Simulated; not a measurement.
# GaNi2Hf, PBEsol: a self-consistent calculation at fixed positions

Program: an electronic-structure code (development build), plane waves with its own PAW datasets. The cell matches entry 1523077 of the Crystallography Open Database, at 1.011 times its volume per atom.

## Input

Lengths are in Å, energies in eV and positions fractional. Keys for the starting density, mixing and convergence are left out.

```yaml
crystal:
  lattice:
    - [0.0, 3.03368, 3.03368]
    - [3.03368, 0.0, 3.03368]
    - [3.03368, 3.03368, 0.0]
  atoms:
    - { symbol: Ga, position: [0.0, 0.0, 0.0] }
    - { symbol: Ni, position: [0.25, 0.25, 0.25] }
    - { symbol: Ni, position: [0.75, 0.75, 0.75] }
    - { symbol: Hf, position: [0.5, 0.5, 0.5] }
kpoints:
  mp_grid: { grid: [5, 5, 5], shift: [0.0, 0.0, 0.0] }
magnetization:
  spin_polarized: false
scf:
  occupations: { method: fermi_dirac }
  lower_state_search: "off"
hamiltonian:
  pseudopotentials: { kind: paw }
  xc: pbesol
basis:
  ecutwfc: 420
```

## Result

- Free energy: -30953.4942 eV per cell, -7738.3736 eV per atom (its zero depends on the PAW datasets)
- Energy extrapolated to zero smearing: -30953.4438 eV per cell
- Valence electrons: 75
- k-points at the start of the run: 10
- Spin: not polarised

Electrons near each atom are the smooth valence density's integral over a sphere (radii in Å: Ga 1.40, Ni 1.38, Hf 1.40). The spheres may overlap, only waves up to 11 Å⁻¹ are summed, and the values aren't ionic charges.

| Atom | Electrons |
|---|---|
| Ga 1 | 12.35 |
| Ni 2 | 17.90 |
| Ni 3 | 17.90 |
| Hf 4 | 24.25 |

Long-wave Fourier components of the smooth valence density, as its integral over the cell times exp(-iG·r), in electrons:

| h k l | d, Å | Re | Im |
|---|---|---|---|
| 0 1 0 | 3.503 | -9.23 | 0.00 |
| 1 0 0 | 3.503 | -9.23 | 0.00 |
| 0 0 1 | 3.503 | -9.23 | 0.00 |
| 1 1 1 | 3.503 | -9.23 | 0.00 |
| 0 1 1 | 3.034 | -0.77 | 0.00 |
| 1 0 1 | 3.034 | -0.77 | 0.00 |
| 1 1 0 | 3.034 | -0.77 | 0.00 |
| 0 1 -1 | 2.145 | 42.5 | 0.00 |
| 1 0 -1 | 2.145 | 42.5 | 0.00 |
| 1 1 2 | 2.145 | 42.5 | 0.00 |
| 1 2 1 | 2.145 | 42.5 | 0.00 |
| 1 -1 0 | 2.145 | 42.5 | 0.00 |
| 2 1 1 | 2.145 | 42.5 | 0.00 |
| 0 2 1 | 1.829 | -4.40 | 0.00 |

This state isn't known to be the ground state.
